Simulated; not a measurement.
# Fe6P3, PBE: a self-consistent calculation at fixed positions

Program: an electronic-structure code (development build), plane waves with its own PAW datasets. The cell is strained, with displaced atoms. It was generated, and needn't be a real material.

## Input

Lengths are in Å, energies in eV and positions fractional. Keys for the starting density, mixing and convergence are left out.

```yaml
crystal:
  lattice:
    - [2.926794, 5.002643, 0.009096]
    - [-2.862095, 4.965289, -0.029493]
    - [0.022568, -0.006887, 3.368306]
  atoms:
    - { symbol: Fe, position: [0.225399, 0.754102, 0.970152] }
    - { symbol: Fe, position: [0.734763, 0.986908, 0.983699] }
    - { symbol: Fe, position: [0.985466, 0.299558, 0.972594] }
    - { symbol: Fe, position: [0.583834, 0.412274, 0.56051] }
    - { symbol: Fe, position: [0.417056, 0.006356, 0.511985] }
    - { symbol: Fe, position: [0.000143, 0.579305, 0.477679] }
    - { symbol: P, position: [0.325859, 0.330587, 0.944458] }
    - { symbol: P, position: [0.659537, 0.672538, 0.990007] }
    - { symbol: P, position: [0.979512, 0.032787, 0.455479] }
kpoints:
  mp_grid: { grid: [4, 4, 5], shift: [0.0, 0.0, 0.5] }
magnetization:
  spin_polarized: false
scf:
  occupations: { method: fermi_dirac }
  lower_state_search: "off"
hamiltonian:
  pseudopotentials: { kind: paw }
  xc: pbe
basis:
  ecutwfc: 420
```

## Result

- Free energy: -29152.0234 eV per cell, -3239.1137 eV per atom (its zero depends on the PAW datasets)
- Energy extrapolated to zero smearing: -29151.7826 eV per cell
- Valence electrons: 111
- k-points at the start of the run: 42
- Spin: not polarised

Electrons near each atom are the smooth valence density's integral over a sphere (radii in Å: Fe 1.40, P 1.39). The spheres may overlap, only waves up to 11 Å⁻¹ are summed, and the values aren't ionic charges.

| Atom | Electrons |
|---|---|
| Fe 1 | 16.49 |
| Fe 2 | 16.78 |
| Fe 3 | 16.98 |
| Fe 4 | 16.27 |
| Fe 5 | 16.19 |
| Fe 6 | 16.22 |
| P 7 | 5.79 |
| P 8 | 5.80 |
| P 9 | 5.48 |

Long-wave Fourier components of the smooth valence density, as its integral over the cell times exp(-iG·r), in electrons:

| h k l | d, Å | Re | Im |
|---|---|---|---|
| 1 0 0 | 5.034 | 4.53 | 1.74 |
| 1 1 0 | 4.984 | -2.55 | 2.10 |
| 0 1 0 | 4.977 | -0.13 | -0.05 |
| 0 0 1 | 3.368 | 2.86 | 9.75 |
| 2 1 0 | 2.898 | -17.9 | -4.44 |
| 1 -1 0 | 2.894 | -25.0 | -0.94 |
| 1 2 0 | 2.865 | -22.4 | 7.06 |
| 1 0 1 | 2.812 | 15.5 | -3.11 |
| 0 1 -1 | 2.807 | 9.41 | 3.84 |
| 1 1 -1 | 2.796 | 11.3 | -4.21 |
| 1 0 -1 | 2.787 | 16.4 | 5.84 |
| 1 1 1 | 2.785 | 13.5 | 6.53 |
| 0 1 1 | 2.772 | 15.1 | 0.92 |
| 2 0 0 | 2.517 | 10.6 | -3.14 |

This state isn't known to be the ground state.
